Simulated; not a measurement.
# Hf4Ir2Y2, PBE: a self-consistent calculation at fixed positions

Program: an electronic-structure code (development build), plane waves with its own PAW datasets. The cell is a known structure type with other elements put in, at an estimated volume. It was generated, and needn't be a real material.

## Input

Lengths are in Å, energies in eV and positions fractional. Keys for the starting density, mixing and convergence are left out.

```yaml
crystal:
  lattice:
    - [4.29334, 0.0, 0.0]
    - [2.14667, -5.222473, 0.0]
    - [0.0, 0.0, -6.880153]
  atoms:
    - { symbol: Hf, position: [0.356, 0.288, 0.944] }
    - { symbol: Hf, position: [0.644, 0.712, 0.444] }
    - { symbol: Hf, position: [0.644, 0.712, 0.056] }
    - { symbol: Hf, position: [0.356, 0.288, 0.556] }
    - { symbol: Ir, position: [0.791, 0.418, 0.75] }
    - { symbol: Ir, position: [0.209, 0.582, 0.25] }
    - { symbol: "Y", position: [0.072, 0.856, 0.75] }
    - { symbol: "Y", position: [0.928, 0.144, 0.25] }
kpoints:
  mp_grid: { grid: [5, 4, 3], shift: [0.5, 0.0, 0.0] }
magnetization:
  spin_polarized: false
scf:
  occupations: { method: fermi_dirac }
  lower_state_search: "off"
hamiltonian:
  pseudopotentials: { kind: paw }
  xc: pbe
basis:
  ecutwfc: 420
```

## Result

- Free energy: -94455.2160 eV per cell, -11806.9020 eV per atom (its zero depends on the PAW datasets)
- Energy extrapolated to zero smearing: -94455.0857 eV per cell
- Valence electrons: 160
- k-points at the start of the run: 22
- Spin: not polarised

Electrons near each atom are the smooth valence density's integral over a sphere (radii in Å: Hf 1.40, Ir 1.40, Y 1.40). The spheres may overlap, only waves up to 11 Å⁻¹ are summed, and the values aren't ionic charges.

| Atom | Electrons |
|---|---|
| Hf 1 | 24.43 |
| Hf 2 | 24.43 |
| Hf 3 | 24.43 |
| Hf 4 | 24.43 |
| Ir 5 | 16.47 |
| Ir 6 | 16.47 |
| Y 7 | 9.08 |
| Y 8 | 9.08 |

Long-wave Fourier components of the smooth valence density, as its integral over the cell times exp(-iG·r), in electrons:

| h k l | d, Å | Re | Im |
|---|---|---|---|
| 0 1 0 | 5.223 | -35.5 | 0.00 |
| 0 1 1 | 4.160 | 29.0 | 0.00 |
| 0 1 -1 | 4.160 | -29.0 | 0.00 |
| 1 0 0 | 3.971 | -31.4 | 0.00 |
| 1 1 0 | 3.971 | -31.4 | 0.00 |
| 0 0 2 | 3.440 | 22.9 | 0.00 |
| 1 0 1 | 3.439 | 4.08 | 0.00 |
| 1 0 -1 | 3.439 | -4.08 | 0.00 |
| 1 1 1 | 3.439 | -4.09 | 0.00 |
| 1 1 -1 | 3.439 | 4.09 | 0.00 |
| 0 1 2 | 2.873 | -1.79 | 0.00 |
| 0 1 -2 | 2.873 | -1.79 | 0.00 |
| 1 2 0 | 2.704 | 48.5 | 0.00 |
| 1 -1 0 | 2.704 | 48.5 | 0.00 |

This state isn't known to be the ground state.
